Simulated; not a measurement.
# Rh5YMoCl6K2, r2SCAN: a self-consistent calculation at fixed positions

Program: an electronic-structure code (development build), plane waves with its own PAW datasets. The cell is a stack of two films. It was generated, and needn't be a real material.

## Input

Lengths are in Å, energies in eV and positions fractional. Keys for the starting density, mixing and convergence are left out.

```yaml
crystal:
  lattice:
    - [6.770033, 0.127254, 0.017091]
    - [-0.259558, 6.77722, -0.04186]
    - [0.01971, -0.047307, 7.977721]
  atoms:
    - { symbol: Rh, position: [0.462453, 0.968733, 0.069754] }
    - { symbol: Rh, position: [0.792877, 0.288139, 0.063627] }
    - { symbol: "Y", position: [0.155009, 0.618997, 0.083676] }
    - { symbol: Rh, position: [0.647831, 0.644682, 0.064586] }
    - { symbol: Rh, position: [0.456318, 0.323487, 0.192498] }
    - { symbol: Rh, position: [0.137296, 0.11717, 0.056406] }
    - { symbol: Mo, position: [0.098506, 0.963527, 0.799728] }
    - { symbol: Cl, position: [0.848774, 0.188045, 0.793317] }
    - { symbol: Cl, position: [0.599752, 0.466765, 0.453083] }
    - { symbol: Cl, position: [0.320319, 0.721519, 0.810308] }
    - { symbol: Cl, position: [0.092844, 0.943918, 0.511379] }
    - { symbol: Cl, position: [0.312527, 0.189616, 0.811711] }
    - { symbol: Cl, position: [0.843759, 0.73005, 0.809823] }
    - { symbol: K, position: [0.565619, 0.972675, 0.46831] }
    - { symbol: K, position: [0.075274, 0.457004, 0.459496] }
kpoints:
  mp_grid: { grid: [3, 3, 3], shift: [0.5, 0.0, 0.0] }
magnetization:
  spin_polarized: false
scf:
  occupations: { method: cold, width: 0.0101 }
  lower_state_search: "off"
hamiltonian:
  pseudopotentials: { kind: paw }
  xc: r2scan
basis:
  ecutwfc: 500
```

## Result

- Free energy: -50494.2402 eV per cell, -3366.2827 eV per atom (its zero depends on the PAW datasets)
- Energy extrapolated to zero smearing: -50494.2401 eV per cell
- Valence electrons: 170
- k-points at the start of the run: 14
- Spin: not polarised

Electrons near each atom are the smooth valence density's integral over a sphere (radii in Å: Rh 1.40, Y 1.40, Mo 1.40, Cl 1.28, K 1.40). The spheres may overlap, only waves up to 11 Å⁻¹ are summed, and the values aren't ionic charges.

| Atom | Electrons |
|---|---|
| Rh 1 | 16.21 |
| Rh 2 | 16.21 |
| Y 3 | 8.74 |
| Rh 4 | 16.07 |
| Rh 5 | 16.20 |
| Rh 6 | 16.50 |
| Mo 7 | 13.50 |
| Cl 8 | 6.41 |
| Cl 9 | 6.19 |
| Cl 10 | 6.43 |
| Cl 11 | 6.32 |
| Cl 12 | 6.57 |
| Cl 13 | 6.34 |
| K 14 | 7.81 |
| K 15 | 7.81 |

Long-wave Fourier components of the smooth valence density, as its integral over the cell times exp(-iG·r), in electrons:

| h k l | d, Å | Re | Im |
|---|---|---|---|
| 0 0 1 | 7.977 | 56.8 | -13.5 |
| 0 1 0 | 6.780 | 14.4 | -14.2 |
| 1 0 0 | 6.770 | -8.10 | -8.04 |
| 0 1 -1 | 5.197 | 24.0 | -26.4 |
| 1 0 1 | 5.173 | -0.57 | 27.4 |
| 1 0 -1 | 5.150 | -11.6 | -26.9 |
| 0 1 1 | 5.136 | -8.04 | 11.5 |
| 1 -1 0 | 4.838 | 5.89 | -18.6 |
| 1 1 0 | 4.745 | 6.34 | -23.7 |
| 1 -1 1 | 4.159 | 2.25 | -2.46 |
| 1 -1 -1 | 4.115 | 5.04 | -10.9 |
| 1 1 -1 | 4.087 | -1.41 | -35.3 |
| 1 1 1 | 4.069 | 8.23 | -14.8 |
| 0 0 2 | 3.989 | 27.2 | -26.5 |

This state isn't known to be the ground state.
